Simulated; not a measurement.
# F6ZnCs3, a composed functional: a self-consistent calculation at fixed positions

Program: an electronic-structure code (development build), plane waves with its own PAW datasets. The cell is disordered. It was generated, and needn't be a real material.

## Input

Lengths are in Å, energies in eV and positions fractional. Keys for the starting density, mixing and convergence are left out.

```yaml
crystal:
  lattice:
    - [5.967151, -0.099837, -1.144709]
    - [-0.190949, 5.305137, 0.503257]
    - [-0.362115, 0.37603, 7.459974]
  atoms:
    - { symbol: F, position: [0.045769, 0.900839, 0.594662] }
    - { symbol: F, position: [0.097336, 0.296054, 0.962809] }
    - { symbol: F, position: [0.66157, 0.818713, 0.465853] }
    - { symbol: F, position: [0.409813, 0.675341, 0.511612] }
    - { symbol: Zn, position: [0.847242, 0.952789, 0.776532] }
    - { symbol: F, position: [0.845763, 0.939903, 0.281913] }
    - { symbol: F, position: [0.620067, 0.120725, 0.286131] }
    - { symbol: Cs, position: [0.605389, 0.409402, 0.871711] }
    - { symbol: Cs, position: [0.964193, 0.420028, 0.482201] }
    - { symbol: Cs, position: [0.270997, 0.806986, 0.115805] }
kpoints:
  mp_grid: { grid: [3, 4, 3], shift: [0.5, 0.5, 0.0] }
magnetization:
  spin_polarized: false
scf:
  occupations: { method: fermi_dirac, width: 0.0685 }
  lower_state_search: "off"
hamiltonian:
  pseudopotentials: { kind: paw }
  xc: { exchange: rpbe, correlation: lyp }
basis:
  ecutwfc: 420
```

## Result

- Free energy: -25216.8477 eV per cell, -2521.6848 eV per atom (its zero depends on the PAW datasets)
- Energy extrapolated to zero smearing: -25216.7469 eV per cell
- Valence electrons: 81
- k-points at the start of the run: 18
- Spin: not polarised

Electrons near each atom are the smooth valence density's integral over a sphere (radii in Å: F 0.96, Zn 1.40, Cs 1.40). The spheres may overlap, only waves up to 11 Å⁻¹ are summed, and the values aren't ionic charges.

| Atom | Electrons |
|---|---|
| F 1 | 6.65 |
| F 2 | 6.64 |
| F 3 | 6.55 |
| F 4 | 6.58 |
| Zn 5 | 10.94 |
| F 6 | 6.55 |
| F 7 | 6.60 |
| Cs 8 | 6.70 |
| Cs 9 | 6.73 |
| Cs 10 | 6.71 |

Long-wave Fourier components of the smooth valence density, as its integral over the cell times exp(-iG·r), in electrons:

| h k l | d, Å | Re | Im |
|---|---|---|---|
| 0 0 1 | 7.201 | -10.3 | 1.63 |
| 1 0 0 | 5.901 | 8.32 | 13.9 |
| 0 1 0 | 5.272 | 15.7 | 9.61 |
| 1 0 -1 | 5.184 | 2.38 | -16.3 |
| 0 1 1 | 4.554 | -3.11 | -18.2 |
| 1 0 1 | 4.124 | 1.22 | 1.47 |
| 0 1 -1 | 4.006 | -3.42 | -12.3 |
| 1 -1 0 | 4.004 | 7.46 | 17.3 |
| 1 -1 -1 | 3.958 | -2.15 | -20.6 |
| 1 1 0 | 3.862 | 9.21 | 9.72 |
| 0 0 2 | 3.601 | 3.81 | 7.52 |
| 1 1 -1 | 3.480 | -1.57 | -7.68 |
| 1 0 -2 | 3.445 | 13.4 | -12.8 |
| 1 1 1 | 3.332 | 0.86 | 4.58 |

This state isn't known to be the ground state.
